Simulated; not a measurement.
# Au, LDA: a self-consistent calculation at fixed positions

Program: an electronic-structure code (development build), plane waves with its own PAW datasets. The system is an isolated atom, molecule or cluster in a periodic box.

## Input

Lengths are in Å, energies in eV and positions fractional. Keys for the starting density, mixing and convergence are left out.

```yaml
crystal:
  lattice:
    - [11.57578, 0.0, 0.0]
    - [0.0, 8.452154, 0.0]
    - [0.0, 0.0, 10.649692]
  atoms:
    - { symbol: Au, position: [0.765289, 0.952628, 0.530047] }
kpoints:
  mp_grid: { grid: [1, 1, 1], shift: [0.0, 0.0, 0.0] }
magnetization:
  spin_polarized: false
scf:
  occupations: { method: fermi_dirac, width: 0.0112 }
  lower_state_search: "off"
hamiltonian:
  pseudopotentials: { kind: paw }
  xc: lda
basis:
  ecutwfc: 420
```

## Result

- Free energy: -12860.4974 eV per cell, -12860.4974 eV per atom (its zero depends on the PAW datasets)
- Energy extrapolated to zero smearing: -12860.4896 eV per cell
- Valence electrons: 19
- k-points at the start of the run: 1
- Spin: not polarised

Electrons near each atom are the smooth valence density's integral over a sphere (radii in Å: Au 1.40). The spheres may overlap, only waves up to 11 Å⁻¹ are summed, and the values aren't ionic charges.

| Atom | Electrons |
|---|---|
| Au 1 | 17.55 |

Long-wave Fourier components of the smooth valence density, as its integral over the cell times exp(-iG·r), in electrons:

| h k l | d, Å | Re | Im |
|---|---|---|---|
| 1 0 0 | 11.576 | 1.76 | 18.2 |
| 0 0 1 | 10.650 | -17.9 | 3.42 |
| 0 1 0 | 8.452 | 17.0 | 5.21 |
| 1 0 1 | 7.837 | -4.94 | -16.9 |
| 1 0 -1 | 7.837 | 1.63 | -17.5 |
| 1 1 0 | 6.826 | -3.43 | 16.8 |
| 1 -1 0 | 6.826 | 6.58 | 15.8 |
| 0 1 1 | 6.620 | -16.9 | -1.85 |
| 0 1 -1 | 6.620 | -15.1 | -7.97 |
| 2 0 0 | 5.788 | -16.2 | 3.15 |
| 1 1 1 | 5.747 | 0.21 | -16.5 |
| 1 1 -1 | 5.747 | 6.27 | -15.2 |
| 1 -1 1 | 5.747 | -9.07 | -13.8 |
| 1 -1 -1 | 5.747 | -3.35 | -16.1 |

This state isn't known to be the ground state.
